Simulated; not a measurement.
# SnYbNi2, LDA: a self-consistent calculation at fixed positions

Program: an electronic-structure code (development build), plane waves with its own PAW datasets. The cell is a known structure type with other elements put in, at an estimated volume, with no exact symmetry. It was generated, and needn't be a real material.

## Input

Lengths are in Å, energies in eV and positions fractional. Keys for the starting density, mixing and convergence are left out.

```yaml
crystal:
  lattice:
    - [-0.003501, 3.105415, 3.109006]
    - [3.10641, -0.001888, 3.107394]
    - [3.10513, 3.102522, -0.000608]
  atoms:
    - { symbol: Sn, position: [0.014126, 0.996295, 0.000211] }
    - { symbol: Yb, position: [0.51711, 0.50284, 0.49483] }
    - { symbol: Ni, position: [0.244007, 0.260735, 0.251829], spin: 1.18, spin_axis: [0.0, 0.0, 1.0] }
    - { symbol: Ni, position: [0.746543, 0.748699, 0.744656], spin: 1.18, spin_axis: [0.86603, 0.0, 0.5] }
kpoints:
  mp_grid: { grid: [5, 5, 5], shift: [0.5, 0.5, 0.0] }
magnetization:
  noncollinear: true
  spin_orbit: false
scf:
  occupations: { method: fermi_dirac }
hamiltonian:
  pseudopotentials: { kind: paw }
  xc: lda
basis:
  ecutwfc: 420
```

## Result

The moments were held by a constraint that the input above leaves out: spin_locking {"lock_directions": true}.

- Free energy: -30988.6106 eV per cell, -7747.1526 eV per atom (its zero depends on the PAW datasets)
- Energy extrapolated to zero smearing: -30988.5056 eV per cell
- Valence electrons: 74
- k-points at the start of the run: 63
- Spin: spinor wavefunctions, with every site's spin moment under 0.01 μB

Electrons near each atom are the smooth valence density's integral over a sphere (radii in Å: Sn 1.40, Yb 1.40, Ni 1.38). The spheres may overlap, only waves up to 11 Å⁻¹ are summed, and the values aren't ionic charges.

| Atom | Electrons |
|---|---|
| Sn 1 | 12.50 |
| Yb 2 | 22.38 |
| Ni 3 | 17.85 |
| Ni 4 | 17.85 |

Long-wave Fourier components of the smooth valence density, as its integral over the cell times exp(-iG·r), in electrons:

| h k l | d, Å | Re | Im |
|---|---|---|---|
| 1 0 0 | 3.591 | -8.43 | 1.12 |
| 0 1 0 | 3.588 | -9.85 | 0.58 |
| 0 0 1 | 3.586 | -9.39 | -0.61 |
| 1 1 1 | 3.585 | -7.12 | 1.07 |
| 1 1 0 | 3.108 | -2.70 | -2.66 |
| 0 1 1 | 3.107 | -2.51 | 0.95 |
| 1 0 1 | 3.105 | -2.62 | -3.16 |
| 1 0 -1 | 2.199 | 41.2 | -1.90 |
| 1 -1 0 | 2.198 | 41.3 | -0.47 |
| 2 1 1 | 2.197 | 41.0 | -2.56 |
| 1 2 1 | 2.197 | 41.2 | -2.10 |
| 0 1 -1 | 2.196 | 41.4 | -1.43 |
| 1 1 2 | 2.195 | 41.2 | -0.68 |
| 2 1 0 | 1.875 | -5.57 | 1.82 |
